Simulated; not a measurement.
# B2La2N2Ni2, r2SCAN: a self-consistent calculation at fixed positions

Program: an electronic-structure code (development build), plane waves with its own PAW datasets. The cell is strained, with displaced atoms. It was generated, and needn't be a real material.

## Input

Lengths are in Å, energies in eV and positions fractional. Keys for the starting density, mixing and convergence are left out.

```yaml
crystal:
  lattice:
    - [3.753235, 0.014302, 0.008459]
    - [0.014302, 3.793389, -0.005597]
    - [0.017327, -0.011464, 7.671948]
  atoms:
    - { symbol: B, position: [0.764255, 0.790276, 0.434833] }
    - { symbol: B, position: [0.273873, 0.232761, 0.581182] }
    - { symbol: La, position: [0.26942, 0.260095, 0.16575] }
    - { symbol: La, position: [0.76806, 0.780327, 0.854655] }
    - { symbol: "N", position: [0.751751, 0.77711, 0.169879] }
    - { symbol: "N", position: [0.266592, 0.259364, 0.817278] }
    - { symbol: Ni, position: [0.764531, 0.246595, 0.477097] }
    - { symbol: Ni, position: [0.300571, 0.775897, 0.504591] }
kpoints:
  mp_grid: { grid: [5, 5, 3], shift: [0.0, 0.0, 0.0] }
magnetization:
  spin_polarized: false
scf:
  occupations: { method: fermi_dirac }
  lower_state_search: "off"
hamiltonian:
  pseudopotentials: { kind: paw }
  xc: r2scan
basis:
  ecutwfc: 500
```

## Result

- Free energy: -25307.4253 eV per cell, -3163.4282 eV per atom (its zero depends on the PAW datasets)
- Energy extrapolated to zero smearing: -25307.3852 eV per cell
- Valence electrons: 74
- k-points at the start of the run: 38
- Spin: not polarised

Electrons near each atom are the smooth valence density's integral over a sphere (radii in Å: B 1.15, La 1.40, N 1.02, Ni 1.38). The spheres may overlap, only waves up to 11 Å⁻¹ are summed, and the values aren't ionic charges.

| Atom | Electrons |
|---|---|
| B 1 | 3.31 |
| B 2 | 3.08 |
| La 3 | 8.27 |
| La 4 | 8.27 |
| N 5 | 4.75 |
| N 6 | 4.76 |
| Ni 7 | 18.49 |
| Ni 8 | 18.52 |

Long-wave Fourier components of the smooth valence density, as its integral over the cell times exp(-iG·r), in electrons:

| h k l | d, Å | Re | Im |
|---|---|---|---|
| 0 0 1 | 7.672 | -24.4 | -2.23 |
| 0 0 2 | 3.836 | 22.7 | 3.37 |
| 0 1 0 | 3.793 | 4.62 | -0.36 |
| 1 0 0 | 3.753 | -3.87 | 0.78 |
| 0 1 -1 | 3.404 | -0.23 | 0.56 |
| 0 1 1 | 3.396 | -4.91 | 0.90 |
| 1 0 1 | 3.377 | 5.85 | 0.23 |
| 1 0 -1 | 3.365 | 0.52 | 0.13 |
| 0 1 -2 | 2.701 | 0.68 | 1.49 |
| 0 1 2 | 2.693 | 4.28 | 1.97 |
| 1 0 2 | 2.689 | -9.57 | 2.66 |
| 1 1 0 | 2.678 | 9.62 | -3.81 |
| 1 0 -2 | 2.677 | 4.22 | 0.24 |
| 1 -1 0 | 2.658 | -10.7 | 3.76 |

This state isn't known to be the ground state.
